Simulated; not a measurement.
# Cs2O6N2, RPBE: a self-consistent calculation at fixed positions

Program: an electronic-structure code (development build), plane waves with its own PAW datasets. The cell is a known structure type with other elements put in, at an estimated volume. It was generated, and needn't be a real material.

## Input

Lengths are in Å, energies in eV and positions fractional. Keys for the starting density, mixing and convergence are left out.

```yaml
crystal:
  lattice:
    - [5.829814, 0.0, 0.0]
    - [0.0, 5.329851, 0.0]
    - [0.0, 0.0, 4.935848]
  atoms:
    - { symbol: Cs, position: [0.0, 0.5, 0.6] }
    - { symbol: Cs, position: [0.5, 0.0, 0.4] }
    - { symbol: O, position: [0.0, 0.0, 0.26] }
    - { symbol: O, position: [0.5, 0.5, 0.74] }
    - { symbol: O, position: [0.19, 0.0, 0.87] }
    - { symbol: O, position: [0.81, 0.0, 0.87] }
    - { symbol: O, position: [0.69, 0.5, 0.13] }
    - { symbol: O, position: [0.31, 0.5, 0.13] }
    - { symbol: "N", position: [0.0, 0.0, 0.0] }
    - { symbol: "N", position: [0.5, 0.5, 0.0] }
kpoints:
  mp_grid: { grid: [3, 4, 4], shift: [0.0, 0.0, 0.0] }
magnetization:
  spin_polarized: false
scf:
  occupations: { method: fermi_dirac }
  lower_state_search: "off"
hamiltonian:
  pseudopotentials: { kind: paw }
  xc: rpbe
basis:
  ecutwfc: 420
```

## Result

- Free energy: -15541.5311 eV per cell, -1554.1531 eV per atom (its zero depends on the PAW datasets)
- Energy extrapolated to zero smearing: -15541.5311 eV per cell
- Valence electrons: 64
- k-points at the start of the run: 18
- Spin: not polarised

Electrons near each atom are the smooth valence density's integral over a sphere (radii in Å: Cs 1.40, O 0.95, N 1.02). The spheres may overlap, only waves up to 11 Å⁻¹ are summed, and the values aren't ionic charges.

| Atom | Electrons |
|---|---|
| Cs 1 | 6.75 |
| Cs 2 | 6.75 |
| O 3 | 5.93 |
| O 4 | 5.93 |
| O 5 | 5.93 |
| O 6 | 5.93 |
| O 7 | 5.93 |
| O 8 | 5.93 |
| N 9 | 6.47 |
| N 10 | 6.47 |

Long-wave Fourier components of the smooth valence density, as its integral over the cell times exp(-iG·r), in electrons:

| h k l | d, Å | Re | Im |
|---|---|---|---|
| 0 0 1 | 4.936 | 12.6 | 0.00 |
| 1 1 0 | 3.934 | 15.4 | 0.00 |
| 1 -1 0 | 3.934 | 15.4 | 0.00 |
| 1 0 1 | 3.767 | 0.00 | 0.59 |
| 1 0 -1 | 3.767 | 0.00 | -0.59 |
| 0 1 1 | 3.622 | 0.00 | -0.43 |
| 0 1 -1 | 3.622 | 0.00 | 0.43 |
| 1 1 1 | 3.076 | 14.9 | 0.00 |
| 1 1 -1 | 3.076 | 14.9 | 0.00 |
| 1 -1 1 | 3.076 | 14.9 | 0.00 |
| 1 -1 -1 | 3.076 | 14.9 | 0.00 |
| 2 0 0 | 2.915 | 7.05 | 0.00 |
| 0 2 0 | 2.665 | 34.3 | 0.00 |
| 2 0 1 | 2.510 | -6.53 | 0.00 |

This state isn't known to be the ground state.
